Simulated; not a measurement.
# RuHf, PBEsol: a self-consistent calculation at fixed positions

Program: an electronic-structure code (development build), plane waves with its own PAW datasets. The cell is disordered. It was generated, and needn't be a real material.

## Input

Lengths are in Å, energies in eV and positions fractional. Keys for the starting density, mixing and convergence are left out.

```yaml
crystal:
  lattice:
    - [3.228917, -0.363761, -0.179544]
    - [0.001492, 3.156987, -0.036643]
    - [0.160124, -0.360223, 3.345782]
  atoms:
    - { symbol: Ru, position: [0.704832, 0.471115, 0.328735] }
    - { symbol: Hf, position: [0.256477, 0.976362, 0.769707] }
kpoints:
  mp_grid: { grid: [6, 6, 5], shift: [0.0, 0.0, 0.5] }
magnetization:
  spin_polarized: false
scf:
  occupations: { method: fermi_dirac, width: 0.0599 }
  lower_state_search: "off"
hamiltonian:
  pseudopotentials: { kind: paw }
  xc: pbesol
basis:
  ecutwfc: 420
```

## Result

- Free energy: -21415.5244 eV per cell, -10707.7622 eV per atom (its zero depends on the PAW datasets)
- Energy extrapolated to zero smearing: -21415.5181 eV per cell
- Valence electrons: 42
- k-points at the start of the run: 92
- Spin: not polarised

Electrons near each atom are the smooth valence density's integral over a sphere (radii in Å: Ru 1.40, Hf 1.40). The spheres may overlap, only waves up to 11 Å⁻¹ are summed, and the values aren't ionic charges.

| Atom | Electrons |
|---|---|
| Ru 1 | 15.35 |
| Hf 2 | 24.25 |

Long-wave Fourier components of the smooth valence density, as its integral over the cell times exp(-iG·r), in electrons:

| h k l | d, Å | Re | Im |
|---|---|---|---|
| 0 0 1 | 3.345 | -2.78 | 9.13 |
| 1 0 0 | 3.234 | -3.68 | -8.30 |
| 0 1 0 | 3.116 | 7.78 | 0.83 |
| 0 1 -1 | 2.428 | 8.77 | -20.2 |
| 1 -1 0 | 2.380 | -1.96 | -21.7 |
| 1 0 -1 | 2.336 | -19.4 | -6.28 |
| 1 0 1 | 2.315 | 21.0 | -3.82 |
| 0 1 1 | 2.156 | 1.67 | 19.3 |
| 1 1 0 | 2.129 | 4.24 | -18.6 |
| 1 -1 1 | 2.021 | 6.32 | -1.56 |
| 1 1 -1 | 1.871 | -7.98 | 1.55 |
| 1 -1 -1 | 1.866 | -6.96 | 3.54 |
| 1 1 1 | 1.729 | 5.70 | -0.04 |
| 0 0 2 | 1.673 | -11.4 | 5.67 |

This state isn't known to be the ground state.
